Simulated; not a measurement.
# CdMo3, r2SCAN: a self-consistent calculation at fixed positions

Program: an electronic-structure code (development build), plane waves with its own PAW datasets. The cell is a known structure type with other elements put in, then strained and with its atoms displaced. It was generated, and needn't be a real material.

## Input

Lengths are in Å, energies in eV and positions fractional. Keys for the starting density, mixing and convergence are left out.

```yaml
crystal:
  lattice:
    - [4.954517, 0.309869, -0.115036]
    - [0.309869, 5.156862, -0.13126]
    - [-0.115036, -0.13126, 5.030034]
  atoms:
    - { symbol: Cd, position: [0.027614, 0.013609, 0.072693] }
    - { symbol: Mo, position: [0.473939, 0.969169, 0.544172] }
    - { symbol: Mo, position: [0.002169, 0.541326, 0.574981] }
    - { symbol: Mo, position: [0.415415, 0.571866, 0.967654] }
kpoints:
  mp_grid: { grid: [4, 4, 4], shift: [0.0, 0.0, 0.5] }
magnetization:
  spin_polarized: false
scf:
  occupations: { method: fermi_dirac }
  lower_state_search: "off"
hamiltonian:
  pseudopotentials: { kind: paw }
  xc: r2scan
basis:
  ecutwfc: 500
```

## Result

- Free energy: -23159.4796 eV per cell, -5789.8699 eV per atom (its zero depends on the PAW datasets)
- Energy extrapolated to zero smearing: -23159.3619 eV per cell
- Valence electrons: 62
- k-points at the start of the run: 32
- Spin: not polarised

Electrons near each atom are the smooth valence density's integral over a sphere (radii in Å: Cd 1.40, Mo 1.40). The spheres may overlap, only waves up to 11 Å⁻¹ are summed, and the values aren't ionic charges.

| Atom | Electrons |
|---|---|
| Cd 1 | 18.57 |
| Mo 2 | 11.97 |
| Mo 3 | 12.01 |
| Mo 4 | 12.07 |

Long-wave Fourier components of the smooth valence density, as its integral over the cell times exp(-iG·r), in electrons:

| h k l | d, Å | Re | Im |
|---|---|---|---|
| 0 1 0 | 5.123 | 7.27 | 8.54 |
| 0 0 1 | 5.022 | 5.72 | 2.86 |
| 1 0 0 | 4.924 | 7.46 | -10.5 |
| 1 1 0 | 3.785 | 6.45 | -3.94 |
| 0 1 -1 | 3.674 | 7.75 | 8.92 |
| 1 0 -1 | 3.591 | 6.02 | 1.21 |
| 0 1 1 | 3.504 | 1.93 | -10.8 |
| 1 0 1 | 3.445 | 6.44 | -11.4 |
| 1 -1 0 | 3.354 | 2.38 | 4.11 |
| 1 1 -1 | 3.125 | 35.4 | 7.95 |
| 1 1 1 | 2.930 | 29.7 | -11.0 |
| 1 -1 1 | 2.793 | 26.7 | -3.87 |
| 1 -1 -1 | 2.785 | 28.7 | 15.8 |
| 0 2 0 | 2.562 | 26.9 | -7.75 |

This state isn't known to be the ground state.
